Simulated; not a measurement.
# Rh2Er, PBE: a self-consistent calculation at fixed positions

Program: an electronic-structure code (development build), plane waves with its own PAW datasets. The cell is a known structure type with other elements put in, then strained and with its atoms displaced. It was generated, and needn't be a real material.

## Input

Lengths are in Å, energies in eV and positions fractional. Keys for the starting density, mixing and convergence are left out.

```yaml
crystal:
  lattice:
    - [-0.012525, 4.032414, -0.040869]
    - [4.059012, -0.012525, -0.008465]
    - [2.0336, 2.059944, -4.894095]
  atoms:
    - { symbol: Rh, position: [0.820652, 0.254539, 0.529175] }
    - { symbol: Rh, position: [0.300086, 0.792803, 0.460525] }
    - { symbol: Er, position: [0.065471, 0.987258, 0.086719] }
kpoints:
  mp_grid: { grid: [5, 5, 4], shift: [0.5, 0.0, 0.0] }
magnetization:
  spin_polarized: false
scf:
  occupations: { method: fermi_dirac }
  lower_state_search: "off"
hamiltonian:
  pseudopotentials: { kind: paw }
  xc: pbe
basis:
  ecutwfc: 420
```

## Result

- Free energy: -24890.9006 eV per cell, -8296.9669 eV per atom (its zero depends on the PAW datasets)
- Energy extrapolated to zero smearing: -24890.5608 eV per cell
- Valence electrons: 56
- k-points at the start of the run: 51
- Spin: not polarised

Electrons near each atom are the smooth valence density's integral over a sphere (radii in Å: Rh 1.40, Er 1.40). The spheres may overlap, only waves up to 11 Å⁻¹ are summed, and the values aren't ionic charges.

| Atom | Electrons |
|---|---|
| Rh 1 | 15.97 |
| Rh 2 | 16.08 |
| Er 3 | 20.03 |

Long-wave Fourier components of the smooth valence density, as the integral over the cell of the density times exp(-iG·r), in electrons:

| h k l | d, Å | Re | Im |
|---|---|---|---|
| 0 0 1 | 4.869 | -12.1 | -10.4 |
| 1 0 1 | 3.752 | 2.87 | -11.0 |
| 0 1 1 | 3.752 | 17.1 | -7.67 |
| 0 1 0 | 3.741 | 19.4 | 0.88 |
| 1 0 0 | 3.698 | 16.4 | -7.10 |
| 1 -1 0 | 2.869 | -7.21 | -2.09 |
| 1 1 1 | 2.852 | -8.75 | -1.26 |
| 1 0 2 | 2.554 | 9.19 | -15.5 |
| 0 1 2 | 2.540 | 1.32 | -10.5 |
| 0 1 -1 | 2.530 | 4.57 | 8.63 |
| 1 0 -1 | 2.503 | 15.0 | 0.66 |
| 1 -1 1 | 2.485 | 22.5 | -14.1 |
| 1 1 2 | 2.479 | 16.7 | -19.8 |
| 1 -1 -1 | 2.460 | 29.6 | -3.98 |

This state isn't known to be the ground state. Spin polarisation was switched off, and a magnetic state may lie much lower.
